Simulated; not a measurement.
# Pd2Hg2Cl12Cs4, PBE: a self-consistent calculation at fixed positions

Program: an electronic-structure code (development build), plane waves with its own PAW datasets. The cell is strained, with displaced atoms. It was generated, and needn't be a real material.

## Input

Lengths are in Å, energies in eV and positions fractional. Keys for the starting density, mixing and convergence are left out.

```yaml
crystal:
  lattice:
    - [-3.744041, 11.224048, 5.4744]
    - [7.491165, 0.000511, 0.001059]
    - [3.745064, 3.743606, -5.478327]
  atoms:
    - { symbol: Pd, position: [0.980641, 0.008698, 0.986216], spin: 1.0 }
    - { symbol: Pd, position: [0.512825, 0.968345, 0.508069], spin: 1.0 }
    - { symbol: Hg, position: [0.258479, 0.504052, 0.244709] }
    - { symbol: Hg, position: [0.740325, 0.466346, 0.757724] }
    - { symbol: Cl, position: [0.156866, 0.262972, 0.542956] }
    - { symbol: Cl, position: [0.647211, 0.28292, 0.097179] }
    - { symbol: Cl, position: [0.356282, 0.743917, 0.89761] }
    - { symbol: Cl, position: [0.87147, 0.701063, 0.42492] }
    - { symbol: Cs, position: [0.370705, 0.229745, 0.884508] }
    - { symbol: Cs, position: [0.882076, 0.241737, 0.392214] }
    - { symbol: Cs, position: [0.144807, 0.772643, 0.619386] }
    - { symbol: Cs, position: [0.62375, 0.710391, 0.148764] }
    - { symbol: Cl, position: [0.111493, 0.237195, 0.110994] }
    - { symbol: Cl, position: [0.6243, 0.208422, 0.628101] }
    - { symbol: Cl, position: [0.125172, 0.800187, 0.10931] }
    - { symbol: Cl, position: [0.609796, 0.796936, 0.589517] }
    - { symbol: Cl, position: [0.408368, 0.801945, 0.393883] }
    - { symbol: Cl, position: [0.889462, 0.76213, 0.88573] }
    - { symbol: Cl, position: [0.388803, 0.239949, 0.403071] }
    - { symbol: Cl, position: [0.899151, 0.220918, 0.898564] }
kpoints:
  mp_grid: { grid: [2, 3, 3], shift: [0.5, 0.0, 0.5] }
magnetization:
  spin_polarized: true
scf:
  occupations: { method: fermi_dirac, width: 0.1024 }
hamiltonian:
  pseudopotentials: { kind: paw }
  xc: pbe
basis:
  ecutwfc: 420
```

## Result

- Free energy: -77229.4526 eV per cell, -3861.4726 eV per atom (its zero depends on the PAW datasets)
- Energy extrapolated to zero smearing: -77229.4468 eV per cell
- Valence electrons: 196
- k-points at the start of the run: 9
- Spin: collinear, with every site's spin moment under 0.01 μB

Electrons near each atom are the smooth valence density's integral over a sphere (radii in Å: Pd 1.40, Hg 1.40, Cl 1.28, Cs 1.40). The spheres may overlap, only waves up to 11 Å⁻¹ are summed, and the values aren't ionic charges.

| Atom | Electrons |
|---|---|
| Pd 1 | 17.46 |
| Pd 2 | 17.91 |
| Hg 3 | 18.62 |
| Hg 4 | 18.47 |
| Cl 5 | 6.31 |
| Cl 6 | 6.20 |
| Cl 7 | 6.19 |
| Cl 8 | 6.14 |
| Cs 9 | 6.68 |
| Cs 10 | 6.68 |
| Cs 11 | 6.68 |
| Cs 12 | 6.68 |
| Cl 13 | 6.16 |
| Cl 14 | 6.21 |
| Cl 15 | 6.16 |
| Cl 16 | 6.66 |
| Cl 17 | 6.45 |
| Cl 18 | 6.21 |
| Cl 19 | 6.18 |
| Cl 20 | 6.53 |

Long-wave Fourier components of the smooth valence density, as its integral over the cell times exp(-iG·r), in electrons:

| h k l | d, Å | Re | Im |
|---|---|---|---|
| 1 0 0 | 12.356 | -2.73 | 1.88 |
| 0 0 1 | 6.565 | -1.43 | 0.81 |
| 1 -1 0 | 6.407 | -2.58 | 5.16 |
| 0 1 1 | 6.407 | -0.19 | 1.28 |
| 0 1 0 | 6.185 | 3.19 | -1.88 |
| 1 -1 -1 | 6.183 | -1.75 | 1.90 |
| 1 0 1 | 6.181 | 2.42 | 0.76 |
| 2 0 0 | 6.178 | -1.95 | 0.93 |
| 1 0 -1 | 5.478 | 65.4 | 0.36 |
| 1 1 1 | 5.295 | 63.5 | 6.72 |
| 2 -1 0 | 5.294 | 62.0 | -5.43 |
| 1 1 0 | 4.937 | 5.23 | -4.88 |
| 2 -1 -1 | 4.936 | 1.89 | 13.4 |
| 2 0 1 | 4.865 | -2.32 | 5.94 |

This state isn't known to be the ground state.
